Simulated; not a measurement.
# RbS, PBE: a self-consistent calculation at fixed positions

Program: an electronic-structure code (development build), plane waves with its own PAW datasets. The system is an isolated atom, molecule or cluster in a periodic box.

## Input

Lengths are in Å, energies in eV and positions fractional. Keys for the starting density, mixing and convergence are left out.

```yaml
crystal:
  lattice:
    - [7.652485, 0.0, 0.0]
    - [0.0, 8.097792, 0.0]
    - [0.0, 0.0, 8.565161]
  atoms:
    - { symbol: Rb, position: [0.599498, 0.991319, 0.263893] }
    - { symbol: S, position: [0.774873, 0.66538, 0.921703] }
kpoints:
  mp_grid: { grid: [1, 1, 1], shift: [0.0, 0.0, 0.0] }
magnetization:
  spin_polarized: false
scf:
  occupations: { method: fermi_dirac }
  lower_state_search: "off"
hamiltonian:
  pseudopotentials: { kind: paw }
  xc: pbe
basis:
  ecutwfc: 420
```

## Result

- Free energy: -4167.7347 eV per cell, -2083.8673 eV per atom (its zero depends on the PAW datasets)
- Energy extrapolated to zero smearing: -4167.6037 eV per cell
- Valence electrons: 15
- k-points at the start of the run: 1
- Spin: not polarised

Electrons near each atom are the smooth valence density's integral over a sphere (radii in Å: Rb 1.40, S 1.32). The spheres may overlap, only waves up to 11 Å⁻¹ are summed, and the values aren't ionic charges.

| Atom | Electrons |
|---|---|
| Rb 1 | 7.40 |
| S 2 | 4.93 |

Long-wave Fourier components of the smooth valence density, as its integral over the cell times exp(-iG·r), in electrons:

| h k l | d, Å | Re | Im |
|---|---|---|---|
| 0 0 1 | 8.565 | 4.66 | -4.69 |
| 0 1 0 | 8.098 | 4.45 | 5.52 |
| 1 0 0 | 7.652 | -5.07 | 10.0 |
| 0 1 1 | 5.884 | -4.55 | -4.02 |
| 0 1 -1 | 5.884 | -1.18 | 11.9 |
| 1 0 1 | 5.707 | 2.75 | 9.93 |
| 1 0 -1 | 5.707 | -0.45 | -1.68 |
| 1 1 0 | 5.562 | -10.3 | 1.78 |
| 1 -1 0 | 5.562 | -1.27 | 1.07 |
| 1 1 1 | 4.665 | 0.87 | 1.53 |
| 1 1 -1 | 4.665 | -7.27 | -4.97 |
| 1 -1 1 | 4.665 | 8.63 | 3.60 |
| 1 -1 -1 | 4.665 | -1.65 | -9.10 |
| 0 0 2 | 4.283 | -3.48 | 4.35 |

This state isn't known to be the ground state.
